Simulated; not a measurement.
# Cl2H2Ca2, LDA with spin-orbit coupling: a self-consistent calculation at fixed positions

Program: an electronic-structure code (development build), plane waves with its own PAW datasets. The cell is strained, with displaced atoms. It was generated, and needn't be a real material.

## Input

Lengths are in Å, energies in eV and positions fractional. Keys for the starting density, mixing and convergence are left out.

```yaml
crystal:
  lattice:
    - [3.883941, 0.029116, 0.038458]
    - [0.029116, 3.860529, 0.065596]
    - [0.068402, 0.11667, 6.745054]
  atoms:
    - { symbol: Cl, position: [0.244551, 0.285118, 0.663672] }
    - { symbol: Cl, position: [0.718618, 0.751792, 0.338931] }
    - { symbol: H, position: [0.775639, 0.250246, 0.999233] }
    - { symbol: H, position: [0.237834, 0.73359, 0.003646] }
    - { symbol: Ca, position: [0.250343, 0.195717, 0.183884] }
    - { symbol: Ca, position: [0.754136, 0.742201, 0.809572] }
kpoints:
  mp_grid: { grid: [5, 5, 3], shift: [0.5, 0.0, 0.0] }
magnetization:
  noncollinear: true
  spin_orbit: true
scf:
  occupations: { method: fermi_dirac }
hamiltonian:
  pseudopotentials: { kind: paw_fr }
  xc: lda
basis:
  ecutwfc: 420
```

## Result

- Free energy: -5674.0190 eV per cell, -945.6698 eV per atom (its zero depends on the PAW datasets)
- Energy extrapolated to zero smearing: -5674.0190 eV per cell
- Valence electrons: 36
- k-points at the start of the run: 38
- Spin: spinor wavefunctions, with every site's spin moment under 0.01 μB

Electrons near each atom are the smooth valence density's integral over a sphere (radii in Å: Cl 1.28, H 0.66, Ca 1.40). The spheres may overlap, only waves up to 11 Å⁻¹ are summed, and the values aren't ionic charges.

| Atom | Electrons |
|---|---|
| Cl 1 | 6.21 |
| Cl 2 | 6.22 |
| H 3 | 0.65 |
| H 4 | 0.65 |
| Ca 5 | 8.46 |
| Ca 6 | 8.44 |

Long-wave Fourier components of the smooth valence density, as its integral over the cell times exp(-iG·r), in electrons:

| h k l | d, Å | Re | Im |
|---|---|---|---|
| 0 0 1 | 6.741 | 2.18 | 0.16 |
| 1 0 0 | 3.883 | -0.39 | -0.10 |
| 0 1 0 | 3.858 | 0.86 | 0.49 |
| 0 1 1 | 3.399 | -2.98 | -3.23 |
| 1 0 1 | 3.394 | -3.80 | 0.72 |
| 0 0 2 | 3.371 | -10.6 | -0.33 |
| 1 0 -1 | 3.337 | 5.02 | -1.23 |
| 0 1 -1 | 3.301 | 5.11 | 2.74 |
| 1 1 0 | 2.757 | -14.7 | -1.83 |
| 1 -1 0 | 2.717 | 14.3 | -0.59 |
| 1 1 1 | 2.587 | -1.72 | -1.05 |
| 0 1 2 | 2.582 | -12.3 | -1.22 |
| 1 0 2 | 2.571 | -11.5 | -0.66 |
| 1 -1 -1 | 2.529 | 0.82 | -1.62 |

This state isn't known to be the ground state.
